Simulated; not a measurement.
# Ru2S2F2, r2SCAN +U: a self-consistent calculation at fixed positions

Program: an electronic-structure code (development build), plane waves with its own PAW datasets. The cell is a known structure type with other elements put in, then strained and with its atoms displaced. It was generated, and needn't be a real material.

## Input

Lengths are in Å, energies in eV and positions fractional. Keys for the starting density, mixing and convergence are left out.

```yaml
crystal:
  lattice:
    - [2.795832, 2.76218, 0.001252]
    - [2.658335, -2.627171, -0.012725]
    - [1.59126, 0.022907, -6.183194]
  atoms:
    - { symbol: Ru, position: [0.30299, 0.327972, 0.778096] }
    - { symbol: Ru, position: [0.70793, 0.687584, 0.209481] }
    - { symbol: S, position: [0.840574, 0.857493, 0.618352] }
    - { symbol: S, position: [0.163604, 0.110689, 0.386617] }
    - { symbol: F, position: [0.248384, 0.734332, 0.99241] }
    - { symbol: F, position: [0.732635, 0.266215, 0.987732] }
  symmetry: { detect: false, time_reversal: true }
kpoints:
  mp_grid: { grid: [5, 5, 3], shift: [0.0, 0.5, 0.0] }
magnetization:
  spin_polarized: true
scf:
  occupations: { method: fermi_dirac, width: 0.0111 }
  lower_state_search: "off"
hamiltonian:
  pseudopotentials: { kind: paw }
  xc: r2scan
  hubbard:
    projectors: all-electron-ortho-atomic
    sites: [{ species: Ru, l: d, u: 2.65, j: 0.9 }]
basis:
  ecutwfc: 500
```

## Result

- Free energy: -15206.4963 eV per cell, -2534.4161 eV per atom (its zero depends on the PAW datasets)
- Energy extrapolated to zero smearing: -15206.4963 eV per cell
- Valence electrons: 58
- k-points at the start of the run: 38
- Spin: collinear
- Total spin moment of the cell: about 0.1 μB

Electrons near each atom are the smooth valence density's integral over a sphere (radii in Å: Ru 1.40, S 1.32, F 0.96). The spheres may overlap, only waves up to 11 Å⁻¹ are summed, and the values aren't ionic charges. The spin moments are the program's own, from other spheres that don't overlap.

| Atom | Electrons | Spin moment, μB |
|---|---|---|
| Ru 1 | 14.46 | -2.55 |
| Ru 2 | 14.46 | 2.58 |
| S 3 | 5.66 | -0.03 |
| S 4 | 5.65 | 0.09 |
| F 5 | 6.74 | -0.03 |
| F 6 | 6.74 | 0.00 |

Long-wave Fourier components of the smooth valence density, as its integral over the cell times exp(-iG·r), in electrons:

| h k l | d, Å | Re | Im |
|---|---|---|---|
| 0 0 1 | 6.180 | 11.8 | 1.15 |
| 1 0 0 | 3.865 | -3.54 | 0.17 |
| 0 1 0 | 3.677 | -5.95 | 0.97 |
| 1 0 1 | 3.580 | 12.0 | 0.18 |
| 0 1 1 | 3.442 | 9.70 | -0.77 |
| 0 0 2 | 3.090 | -6.13 | -0.06 |
| 1 0 -1 | 3.040 | -18.6 | 1.43 |
| 0 1 -1 | 2.938 | -19.6 | 1.65 |
| 1 -1 0 | 2.692 | 11.0 | -0.80 |
| 1 1 1 | 2.681 | -5.95 | 1.79 |
| 1 0 2 | 2.659 | 14.2 | 0.14 |
| 1 1 0 | 2.637 | -3.38 | 1.48 |
| 0 1 2 | 2.606 | 15.1 | 0.47 |
| 1 -1 -1 | 2.473 | -6.11 | 0.00 |

This state isn't known to be the ground state.
